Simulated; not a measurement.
# Co2P4, PBE: a self-consistent calculation at fixed positions

Program: an electronic-structure code (development build), plane waves with its own PAW datasets. The cell is a known structure type with other elements put in, then strained and with its atoms displaced. It was generated, and needn't be a real material.

## Input

Lengths are in Å, energies in eV and positions fractional. Keys for the starting density, mixing and convergence are left out.

```yaml
crystal:
  lattice:
    - [5.009395, -0.156921, -0.059171]
    - [-0.180676, 5.751101, 0.080609]
    - [-0.033199, 0.03928, 2.764141]
  atoms:
    - { symbol: Co, position: [0.955662, 0.98322, 0.931743] }
    - { symbol: Co, position: [0.464779, 0.491231, 0.480546] }
    - { symbol: P, position: [0.171503, 0.34744, 0.011279] }
    - { symbol: P, position: [0.811641, 0.634428, 0.096429] }
    - { symbol: P, position: [0.69959, 0.11346, 0.550031] }
    - { symbol: P, position: [0.366586, 0.84949, 0.519947] }
kpoints:
  mp_grid: { grid: [4, 3, 6], shift: [0.5, 0.5, 0.0] }
magnetization:
  spin_polarized: false
scf:
  occupations: { method: fermi_dirac }
  lower_state_search: "off"
hamiltonian:
  pseudopotentials: { kind: paw }
  xc: pbe
basis:
  ecutwfc: 420
```

## Result

- Free energy: -13275.4627 eV per cell, -2212.5771 eV per atom (its zero depends on the PAW datasets)
- Energy extrapolated to zero smearing: -13275.4214 eV per cell
- Valence electrons: 54
- k-points at the start of the run: 36
- Spin: not polarised

Electrons near each atom are the smooth valence density's integral over a sphere (radii in Å: Co 1.39, P 1.39). The spheres may overlap, only waves up to 11 Å⁻¹ are summed, and the values aren't ionic charges.

| Atom | Electrons |
|---|---|
| Co 1 | 17.76 |
| Co 2 | 17.61 |
| P 3 | 4.87 |
| P 4 | 4.81 |
| P 5 | 5.65 |
| P 6 | 4.76 |

Long-wave Fourier components of the smooth valence density, as its integral over the cell times exp(-iG·r), in electrons:

| h k l | d, Å | Re | Im |
|---|---|---|---|
| 0 1 0 | 5.741 | 0.33 | 1.11 |
| 1 0 0 | 5.001 | -0.66 | 1.71 |
| 1 -1 0 | 3.893 | 25.2 | 6.51 |
| 1 1 0 | 3.660 | 22.8 | 8.36 |
| 0 2 0 | 2.870 | 23.4 | 3.76 |
| 0 0 1 | 2.763 | -1.17 | 3.30 |
| 1 -2 0 | 2.559 | -3.77 | 0.50 |
| 0 1 1 | 2.516 | 18.9 | 8.26 |
| 2 0 0 | 2.501 | 17.5 | 11.3 |
| 0 1 -1 | 2.463 | 18.9 | -5.53 |
| 1 0 -1 | 2.442 | 23.7 | -0.45 |
| 1 2 0 | 2.425 | 2.36 | 1.92 |
| 1 0 1 | 2.396 | 20.5 | 10.4 |
| 2 -1 0 | 2.346 | 1.77 | 0.53 |

This state isn't known to be the ground state.
